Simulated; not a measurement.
# YPd2Si2, PBE: a self-consistent calculation at fixed positions

Program: an electronic-structure code (development build), plane waves with its own PAW datasets. The cell is a slab in vacuum. It was generated, and needn't be a real material.

## Input

Lengths are in Å, energies in eV and positions fractional. Keys for the starting density, mixing and convergence are left out.

```yaml
crystal:
  lattice:
    - [4.219691, 0.0, 0.0]
    - [2.027706, 5.514283, 0.0]
    - [0.0, 0.0, 19.93841984]
  atoms:
    - { symbol: "Y", position: [0.826013, 0.250128, 0.57368738] }
    - { symbol: Pd, position: [0.127046, 0.711301, 0.52922659] }
    - { symbol: Pd, position: [0.750236, 0.535488, 0.42631262] }
    - { symbol: Si, position: [0.348349, 0.324651, 0.44705673] }
    - { symbol: Si, position: [0.566409, 0.844456, 0.49647855] }
kpoints:
  mp_grid: { grid: [5, 3, 1], shift: [0.0, 0.0, 0.0] }
magnetization:
  spin_polarized: false
scf:
  occupations: { method: fermi_dirac }
  lower_state_search: "off"
hamiltonian:
  pseudopotentials: { kind: paw }
  xc: pbe
efield:
  axis: 3
  dipole_correction: true
  amplitude: -0.244
basis:
  ecutwfc: 420
```

## Result

- Free energy: -19065.0664 eV per cell, -3813.0133 eV per atom (its zero depends on the PAW datasets)
- Energy extrapolated to zero smearing: -19064.9920 eV per cell
- Valence electrons: 55
- k-points at the start of the run: 8
- Spin: not polarised

Electrons near each atom are the smooth valence density's integral over a sphere (radii in Å: Y 1.40, Pd 1.40, Si 1.40). The spheres may overlap, only waves up to 11 Å⁻¹ are summed, and the values aren't ionic charges.

| Atom | Electrons |
|---|---|
| Y 1 | 8.64 |
| Pd 2 | 17.39 |
| Pd 3 | 17.39 |
| Si 4 | 3.14 |
| Si 5 | 3.62 |

Long-wave Fourier components of the smooth valence density, as its integral over the cell times exp(-iG·r), in electrons:

| h k l | d, Å | Re | Im |
|---|---|---|---|
| 0 0 1 | 19.938 | -50.6 | -1.26 |
| 0 0 2 | 9.969 | 38.9 | 1.90 |
| 0 0 3 | 6.646 | -23.5 | -1.34 |
| 0 1 0 | 5.514 | -18.7 | 10.4 |
| 0 1 1 | 5.315 | 18.3 | -4.30 |
| 0 1 -1 | 5.315 | 15.3 | -17.0 |
| 0 0 4 | 4.985 | 8.17 | -0.69 |
| 0 1 2 | 4.825 | -13.8 | 0.28 |
| 0 1 -2 | 4.825 | -9.62 | 22.2 |
| 0 1 3 | 4.244 | 6.10 | 0.96 |
| 0 1 -3 | 4.244 | 3.60 | -24.3 |
| 0 0 5 | 3.988 | 3.76 | 3.85 |
| 1 0 0 | 3.960 | 10.0 | 8.94 |
| 1 1 0 | 3.921 | 7.70 | -3.97 |

This state isn't known to be the ground state.
